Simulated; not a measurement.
# Au4Y8, PBE with spin-orbit coupling: a self-consistent calculation at fixed positions

Program: an electronic-structure code (development build), plane waves with its own PAW datasets. The cell matches entry 2018284 of the Crystallography Open Database, at 0.996 times its volume per atom.

## Input

Lengths are in Å, energies in eV and positions fractional. Keys for the starting density, mixing and convergence are left out.

```yaml
crystal:
  lattice:
    - [7.104435, 0.0, 0.0]
    - [0.0, 4.925675, 0.0]
    - [0.0, 0.0, 8.894773]
  atoms:
    - { symbol: Au, position: [0.24296, 0.25, 0.39987] }
    - { symbol: Au, position: [0.25704, 0.75, 0.89987] }
    - { symbol: Au, position: [0.74296, 0.25, 0.10013] }
    - { symbol: Au, position: [0.75704, 0.75, 0.60013] }
    - { symbol: "Y", position: [0.1474, 0.25, 0.08075] }
    - { symbol: "Y", position: [0.3526, 0.75, 0.58075] }
    - { symbol: "Y", position: [0.6474, 0.25, 0.41925] }
    - { symbol: "Y", position: [0.8526, 0.75, 0.91925] }
    - { symbol: "Y", position: [0.01605, 0.25, 0.67592] }
    - { symbol: "Y", position: [0.48395, 0.75, 0.17592] }
    - { symbol: "Y", position: [0.51605, 0.25, 0.82408] }
    - { symbol: "Y", position: [0.98395, 0.75, 0.32408] }
kpoints:
  mp_grid: { grid: [3, 4, 2], shift: [0.0, 0.0, 0.5] }
magnetization:
  noncollinear: true
  spin_orbit: true
scf:
  occupations: { method: fermi_dirac }
hamiltonian:
  pseudopotentials: { kind: paw_fr }
  xc: pbe
basis:
  ecutwfc: 420
```

## Result

- Free energy: -83550.8851 eV per cell, -6962.5738 eV per atom (its zero depends on the PAW datasets)
- Energy extrapolated to zero smearing: -83550.7244 eV per cell
- Valence electrons: 164
- k-points at the start of the run: 6
- Spin: spinor wavefunctions, with every site's spin moment under 0.01 μB

Electrons near each atom are the smooth valence density's integral over a sphere (radii in Å: Au 1.40, Y 1.40). The spheres may overlap, only waves up to 11 Å⁻¹ are summed, and the values aren't ionic charges.

| Atom | Electrons |
|---|---|
| Au 1 | 17.94 |
| Au 2 | 17.94 |
| Au 3 | 17.94 |
| Au 4 | 17.94 |
| Y 5 | 8.92 |
| Y 6 | 8.92 |
| Y 7 | 8.92 |
| Y 8 | 8.92 |
| Y 9 | 8.82 |
| Y 10 | 8.82 |
| Y 11 | 8.82 |
| Y 12 | 8.82 |

Long-wave Fourier components of the smooth valence density, as its integral over the cell times exp(-iG·r), in electrons:

| h k l | d, Å | Re | Im |
|---|---|---|---|
| 1 0 1 | 5.551 | 0.39 | 0.00 |
| 1 0 -1 | 5.551 | 0.39 | 0.00 |
| 0 0 2 | 4.447 | 16.6 | 0.00 |
| 0 1 1 | 4.309 | -23.2 | 0.00 |
| 0 1 -1 | 4.309 | 23.2 | 0.00 |
| 1 0 2 | 3.770 | 32.8 | 0.00 |
| 1 0 -2 | 3.770 | -32.8 | 0.00 |
| 1 1 1 | 3.684 | 27.4 | 0.00 |
| 1 1 -1 | 3.684 | 27.4 | 0.00 |
| 1 -1 1 | 3.684 | -27.4 | 0.00 |
| 1 -1 -1 | 3.684 | -27.4 | 0.00 |
| 2 0 0 | 3.552 | -35.9 | 0.00 |
| 2 0 1 | 3.299 | -9.33 | 0.00 |
| 2 0 -1 | 3.299 | 9.33 | 0.00 |

This state isn't known to be the ground state.
